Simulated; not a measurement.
# In2Ca4, PBE: a self-consistent calculation at fixed positions

Program: an electronic-structure code (development build), plane waves with its own PAW datasets. The cell is a known structure type with other elements put in, then strained and with its atoms displaced. It was generated, and needn't be a real material.

## Input

Lengths are in Å, energies in eV and positions fractional. Keys for the starting density, mixing and convergence are left out.

```yaml
crystal:
  lattice:
    - [2.910426, 4.851931, -0.131364]
    - [-2.856691, 4.820907, -0.096301]
    - [-0.045658, -0.171159, 7.618995]
  atoms:
    - { symbol: In, position: [0.298568, 0.337667, 0.264222] }
    - { symbol: In, position: [0.724269, 0.61969, 0.773059] }
    - { symbol: Ca, position: [0.010767, 0.06565, 0.068822] }
    - { symbol: Ca, position: [0.994916, 0.008639, 0.537325] }
    - { symbol: Ca, position: [0.417606, 0.262232, 0.788524] }
    - { symbol: Ca, position: [0.763593, 0.62072, 0.276134] }
kpoints:
  mp_grid: { grid: [4, 4, 3], shift: [0.0, 0.0, 0.5] }
magnetization:
  spin_polarized: false
scf:
  occupations: { method: fermi_dirac }
  lower_state_search: "off"
hamiltonian:
  pseudopotentials: { kind: paw }
  xc: pbe
basis:
  ecutwfc: 420
```

## Result

- Free energy: -18463.8538 eV per cell, -3077.3090 eV per atom (its zero depends on the PAW datasets)
- Energy extrapolated to zero smearing: -18463.7504 eV per cell
- Valence electrons: 66
- k-points at the start of the run: 26
- Spin: not polarised

Electrons near each atom are the smooth valence density's integral over a sphere (radii in Å: In 1.40, Ca 1.40). The spheres may overlap, only waves up to 11 Å⁻¹ are summed, and the values aren't ionic charges.

| Atom | Electrons |
|---|---|
| In 1 | 11.49 |
| In 2 | 11.41 |
| Ca 3 | 8.40 |
| Ca 4 | 8.34 |
| Ca 5 | 8.37 |
| Ca 6 | 8.48 |

Long-wave Fourier components of the smooth valence density, as its integral over the cell times exp(-iG·r), in electrons:

| h k l | d, Å | Re | Im |
|---|---|---|---|
| 0 0 1 | 7.612 | 0.76 | -1.90 |
| 1 0 0 | 4.975 | 4.50 | 3.94 |
| 0 1 0 | 4.929 | -4.66 | -7.62 |
| 1 1 0 | 4.832 | -7.21 | -2.64 |
| 1 0 -1 | 4.230 | 6.69 | 6.11 |
| 1 1 -1 | 4.167 | -4.35 | -4.60 |
| 0 1 -1 | 4.163 | 3.45 | -4.47 |
| 0 1 1 | 4.112 | -5.06 | -1.43 |
| 1 0 1 | 4.102 | -10.5 | -6.84 |
| 1 1 1 | 3.998 | 1.84 | 0.00 |
| 0 0 2 | 3.806 | -19.7 | 1.47 |
| 1 0 -2 | 3.073 | 17.6 | 6.70 |
| 1 1 -2 | 3.059 | 25.8 | 8.54 |
| 0 1 -2 | 3.032 | 22.5 | 11.2 |

This state isn't known to be the ground state.
